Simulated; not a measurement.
# TaCuN2, r2SCAN: a self-consistent calculation at fixed positions

Program: an electronic-structure code (development build), plane waves with its own PAW datasets. The cell matches entry 4030363 of the Crystallography Open Database, at 1.008 times its volume per atom.

## Input

Lengths are in Å, energies in eV and positions fractional. Keys for the starting density, mixing and convergence are left out.

```yaml
crystal:
  lattice:
    - [1.57242655, 0.90784569, 5.8290795]
    - [-1.57242655, 0.90784569, 5.8290795]
    - [0.0, -1.81568134, 5.8290795]
  atoms:
    - { symbol: Ta, position: [0.5, 0.5, 0.5] }
    - { symbol: Cu, position: [0.0, 0.0, 0.0] }
    - { symbol: "N", position: [0.119, 0.119, 0.119] }
    - { symbol: "N", position: [0.881, 0.881, 0.881] }
kpoints:
  mp_grid: { grid: [7, 7, 7], shift: [0.0, 0.0, 0.0] }
magnetization:
  spin_polarized: false
scf:
  occupations: { method: fermi_dirac }
  lower_state_search: "off"
hamiltonian:
  pseudopotentials: { kind: paw }
  xc: r2scan
basis:
  ecutwfc: 500
```

## Result

- Free energy: -17346.4889 eV per cell, -4336.6222 eV per atom (its zero depends on the PAW datasets)
- Energy extrapolated to zero smearing: -17346.4889 eV per cell
- Valence electrons: 42
- k-points at the start of the run: 44
- Spin: not polarised

Electrons near each atom are the smooth valence density's integral over a sphere (radii in Å: Ta 1.40, Cu 1.40, N 1.02). The spheres may overlap, only waves up to 11 Å⁻¹ are summed, and the values aren't ionic charges.

| Atom | Electrons |
|---|---|
| Ta 1 | 12.13 |
| Cu 2 | 18.37 |
| N 3 | 5.25 |
| N 4 | 5.25 |

Long-wave Fourier components of the smooth valence density, as its integral over the cell times exp(-iG·r), in electrons:

| h k l | d, Å | Re | Im |
|---|---|---|---|
| 1 1 1 | 5.829 | 1.33 | 0.00 |
| 2 2 2 | 2.914 | 19.2 | 0.00 |
| 1 0 0 | 2.691 | 12.9 | 0.00 |
| 0 0 1 | 2.691 | 12.9 | 0.00 |
| 0 1 0 | 2.691 | 12.9 | 0.00 |
| 1 0 1 | 2.600 | 19.4 | 0.00 |
| 0 1 1 | 2.600 | 19.4 | 0.00 |
| 1 1 0 | 2.600 | 19.4 | 0.00 |
| 2 1 1 | 2.312 | 11.9 | 0.00 |
| 1 1 2 | 2.312 | 11.9 | 0.00 |
| 1 2 1 | 2.312 | 11.9 | 0.00 |
| 2 1 2 | 2.149 | 4.04 | 0.00 |
| 2 2 1 | 2.149 | 4.04 | 0.00 |
| 1 2 2 | 2.149 | 4.04 | 0.00 |

This state isn't known to be the ground state.
